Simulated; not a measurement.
# O2LiCr, r2SCAN0: a self-consistent calculation at fixed positions

Program: an electronic-structure code (development build), plane waves with its own PAW datasets. The cell is strained, with displaced atoms. It was generated, and needn't be a real material.

## Input

Lengths are in Å, energies in eV and positions fractional. Keys for the starting density, mixing and convergence are left out.

```yaml
crystal:
  lattice:
    - [2.882637, -0.014492, -0.001189]
    - [-1.453869, 2.489614, 0.002261]
    - [0.006395, -1.651717, 4.771158]
  atoms:
    - { symbol: O, position: [0.191369, 0.456674, 0.765062] }
    - { symbol: O, position: [0.685284, 0.504453, 0.230076] }
    - { symbol: Li, position: [0.92103, 0.971913, 0.060207] }
    - { symbol: Cr, position: [0.466386, 0.983579, 0.48453], spin: 3.0 }
kpoints:
  mp_grid: { grid: [4, 5, 2], shift: [0, 0, 0] }
magnetization:
  spin_polarized: true
scf:
  occupations: { method: methfessel_paxton, width: 0.2266 }
hamiltonian:
  pseudopotentials: { kind: paw }
  xc: r2scan0
basis:
  ecutwfc: 500
```

## Result

The hybrid ran on the mesh above. Its free energy and density were then corrected to a 7×8×4 mesh, by adding the change that an r2SCAN run showed between the two meshes.

- Free energy: -4725.7908 eV per cell, -1181.4477 eV per atom (its zero depends on the PAW datasets)
- Valence electrons: 29
- k-points at the start of the run: 22
- Spin: collinear
- Total spin moment of the cell: about 3.0 μB

Electrons near each atom are the smooth valence density's integral over a sphere (radii in Å: O 0.95, Li 1.40, Cr 1.40). The spheres may overlap, only waves up to 11 Å⁻¹ are summed, and the values aren't ionic charges. The spin moments are the program's own, from other spheres that don't overlap.

| Atom | Electrons | Spin moment, μB |
|---|---|---|
| O 1 | 5.69 | 0.00 |
| O 2 | 5.85 | 0.04 |
| Li 3 | 4.67 | 0.00 |
| Cr 4 | 13.62 | 2.47 |

Long-wave Fourier components of the smooth valence density, as the integral over the cell of the density times exp(-iG·r), in electrons:

| h k l | d, Å | Re | Im |
|---|---|---|---|
| 0 0 1 | 4.772 | -8.02 | -1.91 |
| 1 -1 0 | 2.467 | -5.07 | -0.02 |
| 1 0 0 | 2.446 | -6.46 | -0.87 |
| 0 1 -1 | 2.445 | -8.53 | 0.60 |
| 0 0 2 | 2.386 | 1.54 | 0.13 |
| 1 -1 1 | 2.362 | 2.36 | -0.54 |
| 0 1 0 | 2.346 | 2.04 | 0.20 |
| 1 0 -1 | 2.345 | 1.84 | -0.53 |
| 1 -1 -1 | 2.053 | 14.1 | 2.61 |
| 1 0 1 | 2.039 | 13.6 | 4.68 |
| 0 1 -2 | 2.038 | 13.4 | 1.09 |
| 1 -1 2 | 1.883 | -6.64 | -3.05 |
| 0 1 1 | 1.877 | -4.38 | -1.44 |
| 1 0 -2 | 1.875 | -6.73 | 0.88 |

This state isn't known to be the ground state. The atoms' spin moments are those before the correction to the finer mesh. A hybrid can settle in a wrong state on a partly filled d or f shell, so these values are doubtful.
